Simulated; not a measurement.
# MnSnIr, PBE: a self-consistent calculation at fixed positions

Program: an electronic-structure code (development build), plane waves with its own PAW datasets. The cell matches entry 1522487 of the Crystallography Open Database, at 0.994 times its volume per atom.

## Input

Lengths are in Å, energies in eV and positions fractional. Keys for the starting density, mixing and convergence are left out.

```yaml
crystal:
  lattice:
    - [0.0, 3.08506, 3.08506]
    - [3.08506, 0.0, 3.08506]
    - [3.08506, 3.08506, 0.0]
  atoms:
    - { symbol: Mn, position: [0.0, 0.0, 0.0] }
    - { symbol: Sn, position: [0.25, 0.25, 0.25] }
    - { symbol: Ir, position: [0.5, 0.5, 0.5] }
kpoints:
  mp_grid: { grid: [5, 5, 5], shift: [0.0, 0.0, 0.0] }
magnetization:
  spin_polarized: false
scf:
  occupations: { method: fermi_dirac }
  lower_state_search: "off"
hamiltonian:
  pseudopotentials: { kind: paw }
  xc: pbe
basis:
  ecutwfc: 420
```

## Result

- Free energy: -21856.0313 eV per cell, -7285.3438 eV per atom (its zero depends on the PAW datasets)
- Energy extrapolated to zero smearing: -21855.8978 eV per cell
- Valence electrons: 46
- k-points at the start of the run: 10
- Spin: not polarised

Electrons near each atom are the smooth valence density's integral over a sphere (radii in Å: Mn 1.40, Sn 1.40, Ir 1.40). The spheres may overlap, only waves up to 11 Å⁻¹ are summed, and the values aren't ionic charges.

| Atom | Electrons |
|---|---|
| Mn 1 | 14.25 |
| Sn 2 | 12.61 |
| Ir 3 | 15.85 |

Long-wave Fourier components of the smooth valence density, as its integral over the cell times exp(-iG·r), in electrons:

| h k l | d, Å | Re | Im |
|---|---|---|---|
| 0 0 1 | 3.562 | -0.13 | -9.26 |
| 0 1 0 | 3.562 | -0.13 | -9.26 |
| 1 0 0 | 3.562 | -0.13 | -9.26 |
| 1 1 1 | 3.562 | -0.13 | 9.26 |
| 0 1 1 | 3.085 | 12.4 | 0.00 |
| 1 0 1 | 3.085 | 12.4 | 0.00 |
| 1 1 0 | 3.085 | 12.4 | 0.00 |
| 0 1 -1 | 2.182 | 20.6 | 0.00 |
| 1 0 -1 | 2.182 | 20.6 | 0.00 |
| 1 1 2 | 2.182 | 20.6 | 0.00 |
| 1 2 1 | 2.182 | 20.6 | 0.00 |
| 1 -1 0 | 2.182 | 20.6 | 0.00 |
| 2 1 1 | 2.182 | 20.6 | 0.00 |
| 0 1 2 | 1.860 | 2.03 | 4.63 |

This state isn't known to be the ground state.
